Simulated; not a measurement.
# MgInF5, a composed functional: a self-consistent calculation at fixed positions

Program: an electronic-structure code (development build), plane waves with its own PAW datasets. The cell is a known structure type with other elements put in, at an estimated volume, with no exact symmetry. It was generated, and needn't be a real material.

## Input

Lengths are in Å, energies in eV and positions fractional. Keys for the starting density, mixing and convergence are left out.

```yaml
crystal:
  lattice:
    - [0.05994668, -0.0843686, 3.85470196]
    - [3.72112682, -3.23579464, 2.06174025]
    - [3.78823725, 3.38661101, -1.93876773]
  atoms:
    - { symbol: Mg, position: [0.0209, 0.996081, 0.001214] }
    - { symbol: In, position: [0.991405, 0.501088, 0.488619] }
    - { symbol: F, position: [0.988129, 0.734213, 0.740125] }
    - { symbol: F, position: [0.011436, 0.259567, 0.259954] }
    - { symbol: F, position: [0.49902, 0.521551, 0.495992] }
    - { symbol: F, position: [0.677037, 0.795568, 0.185687] }
    - { symbol: F, position: [0.267616, 0.232119, 0.787899] }
kpoints:
  mp_grid: { grid: [6, 4, 4], shift: [0.5, 0.5, 0.5] }
magnetization:
  spin_polarized: false
scf:
  occupations: { method: cold, width: 0.0925 }
  lower_state_search: "off"
hamiltonian:
  pseudopotentials: { kind: paw }
  xc: { exchange: r2scan, correlation: pbesol }
basis:
  ecutwfc: 500
```

## Result

- Free energy: -11610.3061 eV per cell, -1658.6152 eV per atom (its zero depends on the PAW datasets)
- Energy extrapolated to zero smearing: -11610.3061 eV per cell
- Valence electrons: 58
- k-points at the start of the run: 48
- Spin: not polarised

Electrons near each atom are the smooth valence density's integral over a sphere (radii in Å: Mg 1.40, In 1.40, F 0.96). The spheres may overlap, only waves up to 11 Å⁻¹ are summed, and the values aren't ionic charges.

| Atom | Electrons |
|---|---|
| Mg 1 | 9.03 |
| In 2 | 13.33 |
| F 3 | 6.89 |
| F 4 | 6.93 |
| F 5 | 6.91 |
| F 6 | 6.82 |
| F 7 | 6.84 |

Long-wave Fourier components of the smooth valence density, as its integral over the cell times exp(-iG·r), in electrons:

| h k l | d, Å | Re | Im |
|---|---|---|---|
| 0 0 1 | 5.027 | -5.04 | -0.58 |
| 0 1 0 | 4.829 | -6.67 | 0.93 |
| 0 1 1 | 3.751 | 22.3 | -0.26 |
| 1 1 0 | 3.473 | -8.78 | -3.04 |
| 1 1 -1 | 3.384 | 18.7 | 0.20 |
| 1 0 -1 | 3.380 | -6.68 | -1.96 |
| 0 1 -1 | 3.265 | 22.7 | 0.61 |
| 1 0 0 | 3.253 | 17.7 | -1.13 |
| 1 2 0 | 2.523 | -2.69 | 0.63 |
| 1 1 1 | 2.518 | -5.70 | -0.35 |
| 0 0 2 | 2.514 | 0.15 | -0.23 |
| 1 0 -2 | 2.502 | -5.45 | -1.17 |
| 1 1 -2 | 2.419 | 13.5 | -1.49 |
| 0 2 0 | 2.414 | -1.00 | 0.12 |

This state isn't known to be the ground state.
